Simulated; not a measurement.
# Fe2C2O6, r2SCAN: a self-consistent calculation at fixed positions

Program: an electronic-structure code (development build), plane waves with its own PAW datasets. The cell matches entry 9015534 of the Crystallography Open Database, at 1.027 times its volume per atom.

## Input

Lengths are in Å, energies in eV and positions fractional. Keys for the starting density, mixing and convergence are left out.

```yaml
crystal:
  lattice:
    - [2.36767628, 1.36697744, 5.188641]
    - [-2.36767628, 1.36697744, 5.188641]
    - [0.0, -2.73395489, 5.188641]
  atoms:
    - { symbol: Fe, position: [0.0, 0.0, 0.0] }
    - { symbol: Fe, position: [0.5, 0.5, 0.5] }
    - { symbol: C, position: [0.25, 0.25, 0.25] }
    - { symbol: C, position: [0.75, 0.75, 0.75] }
    - { symbol: O, position: [0.5245, 0.9755, 0.25] }
    - { symbol: O, position: [0.25, 0.5245, 0.9755] }
    - { symbol: O, position: [0.9755, 0.25, 0.5245] }
    - { symbol: O, position: [0.4755, 0.0245, 0.75] }
    - { symbol: O, position: [0.75, 0.4755, 0.0245] }
    - { symbol: O, position: [0.0245, 0.75, 0.4755] }
kpoints:
  mp_grid: { grid: [5, 5, 5], shift: [0.5, 0.5, 0.5] }
magnetization:
  spin_polarized: false
scf:
  occupations: { method: methfessel_paxton, width: 0.0222 }
  lower_state_search: "off"
hamiltonian:
  pseudopotentials: { kind: paw }
  xc: r2scan
basis:
  ecutwfc: 500
```

## Result

- Free energy: -12881.8190 eV per cell, -1288.1819 eV per atom (its zero depends on the PAW datasets)
- Energy extrapolated to zero smearing: -12881.8190 eV per cell
- Valence electrons: 76
- k-points at the start of the run: 19
- Spin: not polarised

Electrons near each atom are the smooth valence density's integral over a sphere (radii in Å: Fe 1.40, C 1.06, O 0.95). The spheres may overlap, only waves up to 11 Å⁻¹ are summed, and the values aren't ionic charges.

| Atom | Electrons |
|---|---|
| Fe 1 | 15.29 |
| Fe 2 | 15.29 |
| C 3 | 5.77 |
| C 4 | 5.77 |
| O 5 | 5.94 |
| O 6 | 5.94 |
| O 7 | 5.94 |
| O 8 | 5.94 |
| O 9 | 5.94 |
| O 10 | 5.94 |

Long-wave Fourier components of the smooth valence density, as its integral over the cell times exp(-iG·r), in electrons:

| h k l | d, Å | Re | Im |
|---|---|---|---|
| 0 1 1 | 3.628 | 13.3 | 0.00 |
| 1 0 1 | 3.628 | 13.3 | 0.00 |
| 1 1 0 | 3.628 | 13.3 | 0.00 |
| 1 1 2 | 2.823 | 31.5 | 0.00 |
| 1 2 1 | 2.823 | 31.5 | 0.00 |
| 2 1 1 | 2.823 | 31.5 | 0.00 |
| 2 2 2 | 2.594 | -6.54 | 0.00 |
| 1 0 -1 | 2.368 | 13.1 | 0.00 |
| 1 -1 0 | 2.368 | 13.1 | 0.00 |
| 0 1 -1 | 2.368 | 13.1 | 0.00 |
| 0 1 2 | 2.154 | -15.1 | 0.00 |
| 0 2 1 | 2.154 | 15.1 | 0.00 |
| 2 0 1 | 2.154 | -15.1 | 0.00 |
| 1 0 2 | 2.154 | 15.1 | 0.00 |

This state isn't known to be the ground state.
